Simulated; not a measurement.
# Cl6Si2, PBEsol: a self-consistent calculation at fixed positions

Program: an electronic-structure code (development build), plane waves with its own PAW datasets. The cell is a known structure type with other elements put in, at an estimated volume. It was generated, and needn't be a real material.

## Input

Lengths are in Å, energies in eV and positions fractional. Keys for the starting density, mixing and convergence are left out.

```yaml
crystal:
  lattice:
    - [6.188465, 0.0, 0.0]
    - [-3.094232, 5.359369, 0.0]
    - [0.0, 0.0, 6.630912]
  atoms:
    - { symbol: Cl, position: [0.3333, 0.0, 0.25] }
    - { symbol: Cl, position: [0.3333, 0.3333, 0.75] }
    - { symbol: Cl, position: [0.0, 0.3333, 0.25] }
    - { symbol: Cl, position: [0.6667, 0.0, 0.75] }
    - { symbol: Cl, position: [0.6667, 0.6667, 0.25] }
    - { symbol: Cl, position: [0.0, 0.6667, 0.75] }
    - { symbol: Si, position: [0.3333, 0.6667, 0.25] }
    - { symbol: Si, position: [0.6666, 0.3333, 0.75] }
kpoints:
  mp_grid: { grid: [4, 4, 3], shift: [0.0, 0.0, 0.0] }
magnetization:
  spin_polarized: false
scf:
  occupations: { method: fermi_dirac, width: 0.0475 }
  lower_state_search: "off"
hamiltonian:
  pseudopotentials: { kind: paw }
  xc: pbesol
basis:
  ecutwfc: 420
```

## Result

- Free energy: -7611.5519 eV per cell, -951.4440 eV per atom (its zero depends on the PAW datasets)
- Energy extrapolated to zero smearing: -7611.5069 eV per cell
- Valence electrons: 50
- k-points at the start of the run: 20
- Spin: not polarised

Electrons near each atom are the smooth valence density's integral over a sphere (radii in Å: Cl 1.28, Si 1.40). The spheres may overlap, only waves up to 11 Å⁻¹ are summed, and the values aren't ionic charges.

| Atom | Electrons |
|---|---|
| Cl 1 | 6.23 |
| Cl 2 | 6.23 |
| Cl 3 | 6.23 |
| Cl 4 | 6.23 |
| Cl 5 | 6.23 |
| Cl 6 | 6.23 |
| Si 7 | 3.84 |
| Si 8 | 3.84 |

Long-wave Fourier components of the smooth valence density, as its integral over the cell times exp(-iG·r), in electrons:

| h k l | d, Å | Re | Im |
|---|---|---|---|
| 0 1 0 | 5.359 | -2.48 | 0.00 |
| 1 0 0 | 5.359 | -2.48 | 0.00 |
| 1 -1 0 | 5.359 | -2.48 | 0.00 |
| 0 1 1 | 4.168 | 3.25 | 0.00 |
| 0 1 -1 | 4.168 | -3.25 | 0.00 |
| 1 0 1 | 4.168 | -3.25 | 0.00 |
| 1 0 -1 | 4.168 | 3.25 | 0.00 |
| 1 -1 1 | 4.168 | 3.25 | 0.00 |
| 1 -1 -1 | 4.168 | -3.25 | 0.00 |
| 0 0 2 | 3.316 | -25.9 | 0.00 |
| 1 1 0 | 3.094 | -8.81 | 0.00 |
| 1 -2 0 | 3.094 | -8.81 | 0.00 |
| 2 -1 0 | 3.094 | -8.81 | 0.00 |
| 0 1 2 | 2.820 | 0.89 | 0.00 |

This state isn't known to be the ground state.
